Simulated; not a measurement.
# Pd3Gd3Mg3, PBE: a self-consistent calculation at fixed positions

Program: an electronic-structure code (development build), plane waves with its own PAW datasets. The cell is strained, with displaced atoms. It was generated, and needn't be a real material.

## Input

Lengths are in Å, energies in eV and positions fractional. Keys for the starting density, mixing and convergence are left out.

```yaml
crystal:
  lattice:
    - [7.392771, 0.083697, 0.035074]
    - [-3.623902, 6.403337, 0.040277]
    - [0.018895, 0.035964, 4.003604]
  atoms:
    - { symbol: Pd, position: [0.326152, 0.666925, 0.491416] }
    - { symbol: Pd, position: [0.688227, 0.347487, 0.487766] }
    - { symbol: Gd, position: [0.4202, 0.997779, 0.993069] }
    - { symbol: Gd, position: [0.60733, 0.590254, 0.984684] }
    - { symbol: Gd, position: [0.018223, 0.418429, 0.013238] }
    - { symbol: Pd, position: [0.989292, 0.005592, 0.997166] }
    - { symbol: Mg, position: [0.770348, 0.998013, 0.496764] }
    - { symbol: Mg, position: [0.231923, 0.212936, 0.514539] }
    - { symbol: Mg, position: [0.984896, 0.74473, 0.520919] }
kpoints:
  mp_grid: { grid: [3, 3, 5], shift: [0.0, 0.0, 0.0] }
magnetization:
  spin_polarized: false
scf:
  occupations: { method: fermi_dirac }
  lower_state_search: "off"
hamiltonian:
  pseudopotentials: { kind: paw }
  xc: pbe
basis:
  ecutwfc: 420
```

## Result

- Free energy: -54671.1033 eV per cell, -6074.5670 eV per atom (its zero depends on the PAW datasets)
- Energy extrapolated to zero smearing: -54669.7930 eV per cell
- Valence electrons: 138
- k-points at the start of the run: 23
- Spin: not polarised

Electrons near each atom are the smooth valence density's integral over a sphere (radii in Å: Pd 1.40, Gd 1.40, Mg 1.40). The spheres may overlap, only waves up to 11 Å⁻¹ are summed, and the values aren't ionic charges.

| Atom | Electrons |
|---|---|
| Pd 1 | 17.34 |
| Pd 2 | 17.36 |
| Gd 3 | 15.86 |
| Gd 4 | 15.90 |
| Gd 5 | 15.92 |
| Pd 6 | 17.48 |
| Mg 7 | 9.19 |
| Mg 8 | 9.11 |
| Mg 9 | 9.15 |

Long-wave Fourier components of the smooth valence density, as its integral over the cell times exp(-iG·r), in electrons:

| h k l | d, Å | Re | Im |
|---|---|---|---|
| 1 0 0 | 6.474 | 3.43 | 3.04 |
| 0 1 0 | 6.443 | -1.54 | 1.53 |
| 1 -1 0 | 6.350 | -1.48 | 0.69 |
| 0 0 1 | 4.003 | 0.75 | 0.77 |
| 1 1 0 | 3.751 | 14.6 | -11.8 |
| 2 -1 0 | 3.696 | 22.5 | 14.9 |
| 1 -2 0 | 3.678 | 19.4 | -4.34 |
| 1 0 1 | 3.431 | 7.08 | -0.31 |
| 0 1 1 | 3.428 | 7.75 | 0.86 |
| 1 -1 -1 | 3.388 | 7.57 | -0.99 |
| 1 -1 1 | 3.385 | 11.3 | 5.60 |
| 1 0 -1 | 3.379 | 6.08 | 0.29 |
| 0 1 -1 | 3.373 | 10.8 | -2.18 |
| 2 0 0 | 3.237 | 8.64 | 0.68 |

This state isn't known to be the ground state.
